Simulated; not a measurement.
# TiAu, PBE0: a self-consistent calculation at fixed positions

Program: an electronic-structure code (development build), plane waves with its own PAW datasets. The cell is a known structure type with other elements put in, at an estimated volume. It was generated, and needn't be a real material.

## Input

Lengths are in Å, energies in eV and positions fractional. Keys for the starting density, mixing and convergence are left out.

```yaml
crystal:
  lattice:
    - [3.099851, 0.0, 0.0]
    - [0.0, 3.099851, 0.0]
    - [0.0, 0.0, 3.099851]
  atoms:
    - { symbol: Ti, position: [0.5, 0.5, 0.5], spin: 1.0 }
    - { symbol: Au, position: [0.0, 0.0, 0.0] }
kpoints:
  mp_grid: { grid: [6, 6, 6], shift: [0, 0, 0] }
magnetization:
  spin_polarized: true
scf:
  occupations: { method: fermi_dirac }
hamiltonian:
  pseudopotentials: { kind: paw }
  xc: pbe0
basis:
  ecutwfc: 420
```

## Result

- Free energy: -15648.6577 eV per cell, -7824.3288 eV per atom (its zero depends on the PAW datasets)
- Energy extrapolated to zero smearing: -15648.6485 eV per cell
- Valence electrons: 31
- k-points at the start of the run: 20
- Spin: collinear
- Total spin moment of the cell: about 0.0 μB

Electrons near each atom are the smooth valence density's integral over a sphere (radii in Å: Ti 1.40, Au 1.40). The spheres may overlap, only waves up to 11 Å⁻¹ are summed, and the values aren't ionic charges. The spin moments are the program's own, from other spheres that don't overlap.

| Atom | Electrons | Spin moment, μB |
|---|---|---|
| Ti 1 | 11.07 | -0.02 |
| Au 2 | 18.31 | -0.01 |

Long-wave Fourier components of the smooth valence density, as its integral over the cell times exp(-iG·r), in electrons:

| h k l | d, Å | Re | Im |
|---|---|---|---|
| 0 0 1 | 3.100 | 4.64 | 0.00 |
| 0 1 0 | 3.100 | 4.64 | 0.00 |
| 1 0 0 | 3.100 | 4.64 | 0.00 |
| 0 1 1 | 2.192 | 13.4 | 0.00 |
| 0 1 -1 | 2.192 | 13.4 | 0.00 |
| 1 0 1 | 2.192 | 13.4 | 0.00 |
| 1 0 -1 | 2.192 | 13.4 | 0.00 |
| 1 1 0 | 2.192 | 13.4 | 0.00 |
| 1 -1 0 | 2.192 | 13.4 | 0.00 |
| 1 1 1 | 1.790 | 1.54 | 0.00 |
| 1 1 -1 | 1.790 | 1.54 | 0.00 |
| 1 -1 1 | 1.790 | 1.54 | 0.00 |
| 1 -1 -1 | 1.790 | 1.54 | 0.00 |
| 0 0 2 | 1.550 | 7.28 | 0.00 |

A later search on this cell and these settings reached a state 96 meV per atom lower, so the state above isn't the ground state.
